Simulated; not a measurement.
# Re2Ba2O8, LDA: a self-consistent calculation at fixed positions

Program: an electronic-structure code (development build), plane waves with its own PAW datasets. The cell is a known structure type with other elements put in, then strained and with its atoms displaced. It was generated, and needn't be a real material.

## Input

Lengths are in Å, energies in eV and positions fractional. Keys for the starting density, mixing and convergence are left out.

```yaml
crystal:
  lattice:
    - [-0.005739, 5.902934, -0.057584]
    - [5.963945, -0.005739, -0.051466]
    - [3.035591, 3.0118, -6.430879]
  atoms:
    - { symbol: Re, position: [0.360979, 0.100622, 0.765483] }
    - { symbol: Re, position: [0.645114, 0.877212, 0.243896] }
    - { symbol: Ba, position: [0.123389, 0.394232, 0.238104] }
    - { symbol: Ba, position: [0.914711, 0.665644, 0.743611] }
    - { symbol: O, position: [0.437408, 0.291554, 0.913282] }
    - { symbol: O, position: [0.796381, 0.693826, 0.374809] }
    - { symbol: O, position: [0.199304, 0.802488, 0.905208] }
    - { symbol: O, position: [0.277939, 0.910764, 0.466995] }
    - { symbol: O, position: [0.54767, 0.729818, 0.067667] }
    - { symbol: O, position: [0.186969, 0.318294, 0.610132] }
    - { symbol: O, position: [0.847966, 0.233112, 0.068649] }
    - { symbol: O, position: [0.702255, 0.071389, 0.583494] }
kpoints:
  mp_grid: { grid: [4, 4, 3], shift: [0.0, 0.5, 0.0] }
magnetization:
  spin_polarized: false
scf:
  occupations: { method: fermi_dirac }
  lower_state_search: "off"
hamiltonian:
  pseudopotentials: { kind: paw }
  xc: lda
total_charge: 1
basis:
  ecutwfc: 420
```

## Result

- Free energy: -37220.8080 eV per cell, -3101.7340 eV per atom (its zero depends on the PAW datasets)
- Energy extrapolated to zero smearing: -37220.6913 eV per cell
- Valence electrons: 97
- k-points at the start of the run: 24
- Spin: not polarised

Electrons near each atom are the smooth valence density's integral over a sphere (radii in Å: Re 1.40, Ba 1.40, O 0.95). The spheres may overlap, only waves up to 11 Å⁻¹ are summed, and the values aren't ionic charges.

| Atom | Electrons |
|---|---|
| Re 1 | 14.02 |
| Re 2 | 13.81 |
| Ba 3 | 7.30 |
| Ba 4 | 7.39 |
| O 5 | 5.42 |
| O 6 | 5.72 |
| O 7 | 5.76 |
| O 8 | 5.45 |
| O 9 | 5.43 |
| O 10 | 5.45 |
| O 11 | 5.44 |
| O 12 | 5.46 |

Long-wave Fourier components of the smooth valence density, as its integral over the cell times exp(-iG·r), in electrons:

| h k l | d, Å | Re | Im |
|---|---|---|---|
| 0 0 1 | 6.375 | 2.99 | 2.70 |
| 0 1 1 | 5.438 | 8.90 | 2.82 |
| 1 0 1 | 5.397 | 13.7 | -0.95 |
| 0 1 0 | 5.366 | 15.0 | 3.37 |
| 1 0 0 | 5.316 | -8.63 | -2.17 |
| 1 -1 0 | 4.199 | -2.32 | 1.58 |
| 1 1 1 | 4.190 | 2.53 | -0.34 |
| 1 1 2 | 3.545 | 28.5 | -4.70 |
| 1 -1 1 | 3.510 | 25.6 | -1.61 |
| 1 -1 -1 | 3.504 | -28.1 | 3.54 |
| 0 1 2 | 3.490 | -12.8 | -1.90 |
| 1 0 2 | 3.481 | 8.96 | -3.79 |
| 1 1 0 | 3.460 | -25.3 | -0.58 |
| 0 1 -1 | 3.433 | -16.7 | -4.80 |

This state isn't known to be the ground state.
